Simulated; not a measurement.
# Be2Co2, PBE: a self-consistent calculation at fixed positions

Program: an electronic-structure code (development build), plane waves with its own PAW datasets. The cell is a known structure type with other elements put in, at an estimated volume, with no exact symmetry. It was generated, and needn't be a real material.

## Input

Lengths are in Å, energies in eV and positions fractional. Keys for the starting density, mixing and convergence are left out.

```yaml
crystal:
  lattice:
    - [5.047474, 0.034344, -0.018254]
    - [0.017172, 2.556756, 0.019468]
    - [-0.009127, 0.019468, 2.575677]
  atoms:
    - { symbol: Be, position: [0.0118165, 0.019932, 0.02942] }
    - { symbol: Co, position: [0.227986, 0.449465, 0.600869], spin: 1.76, spin_axis: [0.33156, -0.24574, 0.91087] }
    - { symbol: Be, position: [0.5118165, 0.019932, 0.02942] }
    - { symbol: Co, position: [0.727986, 0.449465, 0.600869], spin: 1.76, spin_axis: [-0.89345, 0.43648, -0.10595] }
kpoints:
  mp_grid: { grid: [4, 7, 7], shift: [0.0, 0.5, 0.5] }
magnetization:
  noncollinear: true
  spin_orbit: false
scf:
  occupations: { method: cold, width: 0.0662 }
hamiltonian:
  pseudopotentials: { kind: paw }
  xc: pbe
basis:
  ecutwfc: 420
```

## Result

The moments were held by a constraint that the input above leaves out: spin_locking {"lock_directions": true}.

- Free energy: -10437.9905 eV per cell, -2609.4976 eV per atom (its zero depends on the PAW datasets)
- Energy extrapolated to zero smearing: -10437.9911 eV per cell
- Valence electrons: 38
- k-points at the start of the run: 99
- Spin: spinor wavefunctions
- Total spin moment of the cell: about (-0.1, 0.1, 0.2) μB

Electrons near each atom are the smooth valence density's integral over a sphere (radii in Å: Be 1.31, Co 1.39). The spheres may overlap, only waves up to 11 Å⁻¹ are summed, and the values aren't ionic charges. The spin moments are the program's own, under a smooth weight round each atom that overlaps its neighbours', so an atom can show some of a neighbour's spin and they needn't add up to the total.

| Atom | Electrons | Spin moment (x, y, z), μB |
|---|---|---|
| Be 1 | 3.11 | 0.00, 0.00, 0.02 |
| Co 2 | 17.43 | 0.08, -0.06, 0.23 |
| Be 3 | 3.11 | -0.01, 0.01, 0.01 |
| Co 4 | 17.43 | -0.23, 0.11, -0.02 |

Long-wave Fourier components of the smooth valence density, as its integral over the cell times exp(-iG·r), in electrons:

| h k l | d, Å | Re | Im |
|---|---|---|---|
| 0 0 1 | 2.575 | -17.8 | 13.6 |
| 0 1 0 | 2.556 | -21.0 | -7.38 |
| 2 0 0 | 2.523 | -21.2 | -6.43 |
| 0 1 1 | 1.828 | 16.7 | -5.46 |
| 2 0 -1 | 1.809 | 10.6 | 13.6 |
| 2 1 0 | 1.808 | 14.3 | 9.67 |
| 0 1 -1 | 1.801 | 9.98 | 14.0 |
| 2 0 1 | 1.796 | 16.2 | -6.02 |
| 2 -1 0 | 1.784 | 17.1 | -0.70 |
| 2 1 1 | 1.484 | -14.1 | 0.62 |
| 2 -1 -1 | 1.477 | -11.7 | -7.78 |
| 2 1 -1 | 1.476 | -4.86 | -13.0 |
| 2 -1 1 | 1.456 | -10.8 | 8.54 |
| 0 0 2 | 1.288 | 3.28 | -10.8 |
